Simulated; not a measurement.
# BaMg2K2Ge2, a composed functional: a self-consistent calculation at fixed positions

Program: an electronic-structure code (development build), plane waves with its own PAW datasets. The cell is a known structure type with other elements put in, at an estimated volume. It was generated, and needn't be a real material.

## Input

Lengths are in Å, energies in eV and positions fractional. Keys for the starting density, mixing and convergence are left out.

```yaml
crystal:
  lattice:
    - [5.142252, 0.0, 0.0]
    - [-2.571126, 4.453322, 0.0]
    - [0.0, -2.968878, 9.725665]
  atoms:
    - { symbol: Ba, position: [0.0, 0.0, 0.0] }
    - { symbol: Mg, position: [0.86435, 0.7287, 0.59305] }
    - { symbol: Mg, position: [0.13565, 0.2713, 0.40695] }
    - { symbol: K, position: [0.4296, 0.8592, 0.2888] }
    - { symbol: K, position: [0.5704, 0.1408, 0.7112] }
    - { symbol: Ge, position: [0.75706, 0.51412, 0.27118] }
    - { symbol: Ge, position: [0.24294, 0.48588, 0.72882] }
kpoints:
  mp_grid: { grid: [4, 4, 2], shift: [0.0, 0.5, 0.5] }
magnetization:
  spin_polarized: false
scf:
  occupations: { method: gaussian, width: 0.0352 }
  lower_state_search: "off"
hamiltonian:
  pseudopotentials: { kind: paw }
  xc: { exchange: r2scan, correlation: pbesol }
basis:
  ecutwfc: 500
```

## Result

- Free energy: -21539.3644 eV per cell, -3077.0521 eV per atom (its zero depends on the PAW datasets)
- Energy extrapolated to zero smearing: -21539.3644 eV per cell
- Valence electrons: 76
- k-points at the start of the run: 10
- Spin: not polarised

Electrons near each atom are the smooth valence density's integral over a sphere (radii in Å: Ba 1.40, Mg 1.40, K 1.40, Ge 1.40). The spheres may overlap, only waves up to 11 Å⁻¹ are summed, and the values aren't ionic charges.

| Atom | Electrons |
|---|---|
| Ba 1 | 7.29 |
| Mg 2 | 8.73 |
| Mg 3 | 8.73 |
| K 4 | 7.98 |
| K 5 | 7.98 |
| Ge 6 | 12.79 |
| Ge 7 | 12.79 |

Long-wave Fourier components of the smooth valence density, as its integral over the cell times exp(-iG·r), in electrons:

| h k l | d, Å | Re | Im |
|---|---|---|---|
| 0 0 1 | 9.726 | -14.8 | 0.00 |
| 0 0 2 | 4.863 | -23.2 | 0.00 |
| 0 1 -1 | 4.402 | 5.74 | 0.00 |
| 1 0 0 | 4.402 | 5.74 | 0.00 |
| 1 -1 0 | 4.402 | 5.74 | 0.00 |
| 0 1 0 | 4.259 | -11.6 | 0.00 |
| 1 0 -1 | 4.259 | -11.6 | 0.00 |
| 1 -1 1 | 4.259 | -11.6 | 0.00 |
| 0 1 -2 | 3.801 | 9.19 | 0.00 |
| 1 0 1 | 3.801 | 9.19 | 0.00 |
| 1 -1 -1 | 3.801 | 9.19 | 0.00 |
| 0 1 1 | 3.540 | 9.29 | 0.00 |
| 1 0 -2 | 3.540 | 9.29 | 0.00 |
| 1 -1 2 | 3.540 | 9.29 | 0.00 |

This state isn't known to be the ground state.
